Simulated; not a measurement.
# BrCu, r2SCAN: a self-consistent calculation at fixed positions

Program: an electronic-structure code (development build), plane waves with its own PAW datasets. The cell is a crystal's, with a point defect. It was generated, and needn't be a real material.

## Input

Lengths are in Å, energies in eV and positions fractional. Keys for the starting density, mixing and convergence are left out.

```yaml
crystal:
  lattice:
    - [-0.060086, 2.906908, 2.904333]
    - [2.956754, -0.033365, 2.877612]
    - [2.86979, 2.793223, 0.053599]
  atoms:
    - { symbol: Br, position: [0.015345, 0.933967, 0.016358] }
    - { symbol: Cu, position: [0.272922, 0.242474, 0.23799] }
kpoints:
  mp_grid: { grid: [5, 5, 6], shift: [0.0, 0.0, 0.0] }
magnetization:
  spin_polarized: false
scf:
  occupations: { method: fermi_dirac, width: 0.0584 }
  lower_state_search: "off"
hamiltonian:
  pseudopotentials: { kind: paw }
  xc: r2scan
basis:
  ecutwfc: 500
```

## Result

- Free energy: -9424.6838 eV per cell, -4712.3419 eV per atom (its zero depends on the PAW datasets)
- Energy extrapolated to zero smearing: -9424.6838 eV per cell
- Valence electrons: 26
- k-points at the start of the run: 76
- Spin: not polarised

Electrons near each atom are the smooth valence density's integral over a sphere (radii in Å: Br 1.40, Cu 1.40). The spheres may overlap, only waves up to 11 Å⁻¹ are summed, and the values aren't ionic charges.

| Atom | Electrons |
|---|---|
| Br 1 | 6.22 |
| Cu 2 | 18.35 |

Long-wave Fourier components of the smooth valence density, as its integral over the cell times exp(-iG·r), in electrons:

| h k l | d, Å | Re | Im |
|---|---|---|---|
| 1 0 0 | 3.414 | 1.29 | -15.6 |
| 0 1 0 | 3.371 | 3.86 | -13.9 |
| 1 1 1 | 3.323 | 3.62 | 15.9 |
| 0 0 1 | 3.240 | 4.35 | -15.4 |
| 0 1 1 | 2.940 | -11.8 | -0.91 |
| 1 1 0 | 2.863 | -11.8 | 2.21 |
| 1 0 1 | 2.863 | -11.7 | 0.46 |
| 1 -1 0 | 2.106 | 12.6 | -2.74 |
| 1 2 1 | 2.062 | 12.5 | 0.80 |
| 2 1 1 | 2.054 | 12.5 | -1.84 |
| 1 0 -1 | 2.041 | 12.3 | -2.54 |
| 1 1 2 | 2.001 | 12.3 | 0.70 |
| 0 1 -1 | 1.996 | 12.2 | 0.03 |
| 0 2 1 | 1.790 | -1.51 | 10.5 |

This state isn't known to be the ground state.
